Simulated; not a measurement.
# Cs2Au2Te2, r2SCAN: a self-consistent calculation at fixed positions

Program: an electronic-structure code (development build), plane waves with its own PAW datasets. The cell matches entry 1510107 of the Crystallography Open Database, at 0.971 times its volume per atom.

## Input

Lengths are in Å, energies in eV and positions fractional. Keys for the starting density, mixing and convergence are left out.

```yaml
crystal:
  lattice:
    - [6.149904, 0.0, 0.0]
    - [0.0, 5.2746, 0.0]
    - [0.0, 0.0, 7.101451]
  atoms:
    - { symbol: Cs, position: [0.25, 0.5, 0.7107] }
    - { symbol: Cs, position: [0.75, 0.5, 0.2893] }
    - { symbol: Au, position: [0.0, 0.0, 0.0] }
    - { symbol: Au, position: [0.5, 0.0, 0.0] }
    - { symbol: Te, position: [0.25, 0.0, 0.2907] }
    - { symbol: Te, position: [0.75, 0.0, 0.7093] }
kpoints:
  mp_grid: { grid: [3, 4, 3], shift: [0.5, 0.5, 0.0] }
magnetization:
  spin_polarized: false
scf:
  occupations: { method: fermi_dirac, width: 0.0313 }
  lower_state_search: "off"
hamiltonian:
  pseudopotentials: { kind: paw }
  xc: r2scan
basis:
  ecutwfc: 500
```

## Result

- Free energy: -51693.4507 eV per cell, -8615.5751 eV per atom (its zero depends on the PAW datasets)
- Energy extrapolated to zero smearing: -51693.4507 eV per cell
- Valence electrons: 88
- k-points at the start of the run: 8
- Spin: not polarised

Electrons near each atom are the smooth valence density's integral over a sphere (radii in Å: Cs 1.40, Au 1.40, Te 1.40). The spheres may overlap, only waves up to 11 Å⁻¹ are summed, and the values aren't ionic charges.

| Atom | Electrons |
|---|---|
| Cs 1 | 6.69 |
| Cs 2 | 6.69 |
| Au 3 | 17.94 |
| Au 4 | 17.94 |
| Te 5 | 14.23 |
| Te 6 | 14.23 |

Long-wave Fourier components of the smooth valence density, as its integral over the cell times exp(-iG·r), in electrons:

| h k l | d, Å | Re | Im |
|---|---|---|---|
| 0 0 1 | 7.101 | 23.9 | 0.00 |
| 0 1 0 | 5.275 | 46.6 | 0.00 |
| 1 0 1 | 4.649 | -13.9 | 0.00 |
| 1 0 -1 | 4.649 | 13.9 | 0.00 |
| 0 1 1 | 4.234 | 25.9 | 0.00 |
| 0 1 -1 | 4.234 | 25.9 | 0.00 |
| 0 0 2 | 3.551 | 0.80 | 0.00 |
| 1 1 1 | 3.488 | -27.9 | 0.00 |
| 1 1 -1 | 3.488 | 27.9 | 0.00 |
| 1 -1 1 | 3.488 | -27.9 | 0.00 |
| 1 -1 -1 | 3.488 | 27.9 | 0.00 |
| 1 0 2 | 3.075 | 6.58 | 0.00 |
| 1 0 -2 | 3.075 | -6.58 | 0.00 |
| 2 0 0 | 3.075 | -1.54 | 0.00 |

This state isn't known to be the ground state.
